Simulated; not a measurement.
# B2Na2P4K4, r2SCAN: a self-consistent calculation at fixed positions

Program: an electronic-structure code (development build), plane waves with its own PAW datasets. The cell is disordered. It was generated, and needn't be a real material.

## Input

Lengths are in Å, energies in eV and positions fractional. Keys for the starting density, mixing and convergence are left out.

```yaml
crystal:
  lattice:
    - [5.71285, -0.538257, -0.699221]
    - [1.250701, 8.465371, -0.857869]
    - [0.328022, 0.986965, 7.393033]
  atoms:
    - { symbol: B, position: [0.001767, 0.460462, 0.907093] }
    - { symbol: Na, position: [0.5387, 0.900581, 0.103918] }
    - { symbol: Na, position: [0.794378, 0.428344, 0.498457] }
    - { symbol: P, position: [0.679646, 0.111829, 0.387124] }
    - { symbol: P, position: [0.242175, 0.288729, 0.662613] }
    - { symbol: K, position: [0.001044, 0.112862, 0.969505] }
    - { symbol: K, position: [0.074266, 0.678133, 0.211633] }
    - { symbol: B, position: [0.369632, 0.322302, 0.367519] }
    - { symbol: P, position: [0.954596, 0.723023, 0.779531] }
    - { symbol: P, position: [0.496672, 0.240106, 0.086935] }
    - { symbol: K, position: [0.487614, 0.558848, 0.862199] }
    - { symbol: K, position: [0.303609, 0.93093, 0.584895] }
kpoints:
  mp_grid: { grid: [3, 2, 3], shift: [0.5, 0.0, 0.0] }
magnetization:
  spin_polarized: false
scf:
  occupations: { method: fermi_dirac }
  lower_state_search: "off"
hamiltonian:
  pseudopotentials: { kind: paw }
  xc: r2scan
basis:
  ecutwfc: 500
```

## Result

- Free energy: -12491.2150 eV per cell, -1040.9346 eV per atom (its zero depends on the PAW datasets)
- Energy extrapolated to zero smearing: -12491.1268 eV per cell
- Valence electrons: 80
- k-points at the start of the run: 10
- Spin: not polarised

Electrons near each atom are the smooth valence density's integral over a sphere (radii in Å: B 1.15, Na 1.40, P 1.39, K 1.40). The spheres may overlap, only waves up to 11 Å⁻¹ are summed, and the values aren't ionic charges.

| Atom | Electrons |
|---|---|
| B 1 | 2.10 |
| Na 2 | 8.23 |
| Na 3 | 8.20 |
| P 4 | 4.16 |
| P 5 | 4.11 |
| K 6 | 7.85 |
| K 7 | 7.83 |
| B 8 | 2.13 |
| P 9 | 4.19 |
| P 10 | 4.15 |
| K 11 | 7.88 |
| K 12 | 7.85 |

Long-wave Fourier components of the smooth valence density, as its integral over the cell times exp(-iG·r), in electrons:

| h k l | d, Å | Re | Im |
|---|---|---|---|
| 0 1 0 | 8.574 | -0.34 | -0.97 |
| 0 0 1 | 7.429 | 5.62 | 1.43 |
| 1 0 0 | 5.745 | -2.06 | -2.26 |
| 0 1 1 | 5.740 | 4.61 | -0.23 |
| 0 1 -1 | 5.497 | 3.02 | 10.8 |
| 1 1 0 | 4.929 | -0.73 | -4.56 |
| 1 0 -1 | 4.760 | -5.51 | -2.94 |
| 1 -1 0 | 4.630 | -8.38 | -5.82 |
| 1 0 1 | 4.356 | 3.54 | 0.85 |
| 0 2 0 | 4.287 | 5.17 | 1.61 |
| 1 1 -1 | 4.212 | -10.8 | 0.52 |
| 1 -1 -1 | 4.113 | 9.78 | 1.84 |
| 1 1 1 | 4.010 | 12.0 | 11.0 |
| 0 2 1 | 3.785 | -2.92 | -7.42 |

This state isn't known to be the ground state.
